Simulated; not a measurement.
# Mn2Si2Np, r2SCAN: a self-consistent calculation at fixed positions

Program: an electronic-structure code (development build), plane waves with its own PAW datasets. The cell matches entry 1538024 of the Crystallography Open Database, at 1.003 times its volume per atom.

## Input

Lengths are in Å, energies in eV and positions fractional. Keys for the starting density, mixing and convergence are left out.

```yaml
crystal:
  lattice:
    - [0.0, 3.89908, 0.0]
    - [3.89908, 0.0, 0.0]
    - [1.94954, 1.94954, -4.773995]
  atoms:
    - { symbol: Mn, position: [0.75, 0.25, 0.5] }
    - { symbol: Mn, position: [0.25, 0.75, 0.5] }
    - { symbol: Si, position: [0.375, 0.375, 0.25] }
    - { symbol: Si, position: [0.625, 0.625, 0.75] }
    - { symbol: Np, position: [0.0, 0.0, 0.0] }
kpoints:
  mp_grid: { grid: [5, 5, 4], shift: [0.5, 0.5, 0.0] }
magnetization:
  spin_polarized: false
scf:
  occupations: { method: fermi_dirac }
  lower_state_search: standard
hamiltonian:
  pseudopotentials: { kind: paw }
  xc: r2scan
basis:
  ecutwfc: 500
```

## Result

- Free energy: -23658.3285 eV per cell, -4731.6657 eV per atom (its zero depends on the PAW datasets)
- Energy extrapolated to zero smearing: -23658.1972 eV per cell
- Valence electrons: 53
- k-points at the start of the run: 33
- Spin: not polarised

Electrons near each atom are the smooth valence density's integral over a sphere (radii in Å: Mn 1.40, Si 1.40, Np 1.40). The spheres may overlap, only waves up to 11 Å⁻¹ are summed, and the values aren't ionic charges.

| Atom | Electrons |
|---|---|
| Mn 1 | 15.18 |
| Mn 2 | 15.18 |
| Si 3 | 4.13 |
| Si 4 | 4.13 |
| Np 5 | 12.05 |

Long-wave Fourier components of the smooth valence density, as the integral over the cell of the density times exp(-iG·r), in electrons:

| h k l | d, Å | Re | Im |
|---|---|---|---|
| 0 0 1 | 4.774 | -15.3 | 0.00 |
| 0 1 0 | 3.610 | 5.78 | 0.00 |
| 0 1 1 | 3.610 | 5.78 | 0.00 |
| 1 0 0 | 3.610 | 5.78 | 0.00 |
| 1 0 1 | 3.610 | 5.78 | 0.00 |
| 1 1 1 | 2.757 | -12.5 | 0.00 |
| 1 -1 0 | 2.757 | -12.5 | 0.00 |
| 0 1 -1 | 2.466 | 5.32 | 0.00 |
| 1 0 -1 | 2.466 | 5.32 | 0.00 |
| 0 1 2 | 2.466 | 5.32 | 0.00 |
| 1 0 2 | 2.466 | 5.32 | 0.00 |
| 1 1 0 | 2.388 | 21.8 | 0.00 |
| 1 -1 1 | 2.388 | 21.8 | 0.00 |
| 1 -1 -1 | 2.388 | 21.8 | 0.00 |

This state isn't known to be the ground state. Spin polarisation was switched off, and a magnetic state may lie much lower.
